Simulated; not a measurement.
# Nd2Ni2Si4, r2SCAN +U: a self-consistent calculation at fixed positions

Program: an electronic-structure code (development build), plane waves with its own PAW datasets. The cell is a known structure type with other elements put in, at an estimated volume. It was generated, and needn't be a real material.

## Input

Lengths are in Å, energies in eV and positions fractional. Keys for the starting density, mixing and convergence are left out.

```yaml
crystal:
  lattice:
    - [4.01735988, 0.0, 0.0]
    - [2.00867944, -8.33464002, 0.0]
    - [0.0, 0.0, -3.94237907]
  atoms:
    - { symbol: Nd, position: [0.1043, 0.7914, 0.75], spin: 3.0 }
    - { symbol: Nd, position: [0.8957, 0.2086, 0.25], spin: 3.0 }
    - { symbol: Ni, position: [0.7502, 0.4996, 0.75], spin: 2.0 }
    - { symbol: Ni, position: [0.2498, 0.5004, 0.25], spin: 2.0 }
    - { symbol: Si, position: [0.464, 0.072, 0.75] }
    - { symbol: Si, position: [0.536, 0.928, 0.25] }
    - { symbol: Si, position: [0.319, 0.362, 0.75] }
    - { symbol: Si, position: [0.681, 0.638, 0.25] }
kpoints:
  mp_grid: { grid: [5, 2, 5], shift: [0.0, 0.5, 0.5] }
magnetization:
  spin_polarized: true
scf:
  occupations: { method: fermi_dirac }
hamiltonian:
  pseudopotentials: { kind: paw }
  xc: r2scan
  hubbard:
    projectors: all-electron-ortho-atomic
    sites:
      - { species: Nd, l: f, u_eff: 7.08 }
      - { species: Ni, l: d, u_eff: 4.63 }
basis:
  ecutwfc: 500
```

## Result

- Free energy: -28938.4843 eV per cell, -3617.3105 eV per atom (its zero depends on the PAW datasets)
- Energy extrapolated to zero smearing: -28938.4559 eV per cell
- Valence electrons: 80
- k-points at the start of the run: 25 (the crystal's symmetry wasn't imposed)
- Spin: collinear
- Total spin moment of the cell: about 7.1 μB

Electrons near each atom are the smooth valence density's integral over a sphere (radii in Å: Nd 1.40, Ni 1.38, Si 1.40). The spheres may overlap, only waves up to 11 Å⁻¹ are summed, and the values aren't ionic charges. The spin moments are the program's own, from other spheres that don't overlap.

| Atom | Electrons | Spin moment, μB |
|---|---|---|
| Nd 1 | 11.58 | 3.04 |
| Nd 2 | 11.58 | 3.03 |
| Ni 3 | 18.15 | 0.16 |
| Ni 4 | 18.00 | 0.81 |
| Si 5 | 3.71 | -0.02 |
| Si 6 | 3.71 | -0.02 |
| Si 7 | 3.77 | -0.01 |
| Si 8 | 3.77 | -0.01 |

Long-wave Fourier components of the smooth valence density, as its integral over the cell times exp(-iG·r), in electrons:

| h k l | d, Å | Re | Im |
|---|---|---|---|
| 0 1 0 | 8.335 | -26.5 | 0.00 |
| 0 2 0 | 4.167 | 17.1 | 0.00 |
| 0 0 1 | 3.942 | 0.00 | 0.09 |
| 1 0 0 | 3.905 | 8.39 | 0.09 |
| 1 1 0 | 3.905 | 8.40 | -0.09 |
| 0 1 1 | 3.564 | -11.2 | -0.10 |
| 0 1 -1 | 3.564 | 11.2 | 0.10 |
| 1 -1 0 | 3.256 | -5.08 | -0.10 |
| 1 2 0 | 3.256 | -5.08 | 0.10 |
| 0 2 1 | 2.864 | -6.50 | 0.11 |
| 0 2 -1 | 2.864 | 6.50 | -0.11 |
| 0 3 0 | 2.778 | -32.5 | 0.00 |
| 1 0 1 | 2.775 | -17.4 | 0.00 |
| 1 0 -1 | 2.775 | 17.4 | 0.00 |

This state isn't known to be the ground state. An open f shell has many self-consistent states, and a run often ends in a higher one.
